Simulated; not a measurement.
# Dy2Ni2F2Se6, r2SCAN: a self-consistent calculation at fixed positions

Program: an electronic-structure code (development build), plane waves with its own PAW datasets. The cell is a crystal's, with a point defect. It was generated, and needn't be a real material.

## Input

Lengths are in Å, energies in eV and positions fractional. Keys for the starting density, mixing and convergence are left out.

```yaml
crystal:
  lattice:
    - [3.716456, 0.037344, -0.010551]
    - [1.786914, -6.894842, 0.02742]
    - [0.027884, 0.045248, -9.769164]
  atoms:
    - { symbol: Dy, position: [0.006001, 0.973813, 0.99815] }
    - { symbol: Dy, position: [0.023787, 0.99255, 0.488772] }
    - { symbol: Ni, position: [0.723341, 0.506521, 0.752471] }
    - { symbol: F, position: [0.23831, 0.484052, 0.242712] }
    - { symbol: Se, position: [0.397143, 0.237878, 0.950516] }
    - { symbol: Se, position: [0.605199, 0.748834, 0.442332] }
    - { symbol: Se, position: [0.651655, 0.74697, 0.057715] }
    - { symbol: Se, position: [0.383807, 0.248356, 0.552825] }
    - { symbol: Se, position: [0.036901, 0.904024, 0.747952] }
    - { symbol: Se, position: [0.946574, 0.109101, 0.242477] }
    - { symbol: Ni, position: [0.432574, 0.087338, 0.74262] }
    - { symbol: F, position: [0.529369, 0.91515, 0.239524] }
kpoints:
  mp_grid: { grid: [5, 3, 2], shift: [0.5, 0.5, 0.0] }
magnetization:
  spin_polarized: false
scf:
  occupations: { method: methfessel_paxton, width: 0.0715 }
hamiltonian:
  pseudopotentials: { kind: paw }
  xc: r2scan
basis:
  ecutwfc: 500
```

## Result

- Free energy: -67401.9502 eV per cell, -5616.8292 eV per atom (its zero depends on the PAW datasets)
- Energy extrapolated to zero smearing: -67401.9485 eV per cell
- Valence electrons: 186
- k-points at the start of the run: 16
- Spin: not polarised

Electrons near each atom are the smooth valence density's integral over a sphere (radii in Å: Dy 1.40, Ni 1.38, F 0.96, Se 1.40). The spheres may overlap, only waves up to 11 Å⁻¹ are summed, and the values aren't ionic charges.

| Atom | Electrons |
|---|---|
| Dy 1 | 18.45 |
| Dy 2 | 18.35 |
| Ni 3 | 16.75 |
| F 4 | 6.55 |
| Se 5 | 15.13 |
| Se 6 | 15.05 |
| Se 7 | 15.13 |
| Se 8 | 15.25 |
| Se 9 | 15.43 |
| Se 10 | 14.98 |
| Ni 11 | 18.22 |
| F 12 | 6.67 |

Long-wave Fourier components of the smooth valence density, as its integral over the cell times exp(-iG·r), in electrons:

| h k l | d, Å | Re | Im |
|---|---|---|---|
| 0 0 1 | 9.769 | 0.89 | 18.7 |
| 0 1 0 | 6.912 | 56.3 | -2.61 |
| 0 1 -1 | 5.667 | -12.5 | 2.78 |
| 0 1 1 | 5.618 | 12.6 | 1.18 |
| 0 0 2 | 4.884 | 3.00 | -1.81 |
| 0 1 -2 | 4.006 | 15.1 | 7.51 |
| 0 1 2 | 3.972 | 11.9 | 7.62 |
| 1 0 0 | 3.607 | -4.83 | 3.81 |
| 1 1 0 | 3.570 | -1.59 | -6.80 |
| 0 2 0 | 3.456 | 16.1 | -5.10 |
| 1 0 1 | 3.392 | 6.46 | -5.93 |
| 1 0 -1 | 3.375 | -1.50 | 15.8 |
| 1 1 1 | 3.357 | -4.62 | -0.98 |
| 1 1 -1 | 3.350 | 1.94 | 11.2 |

This state isn't known to be the ground state.
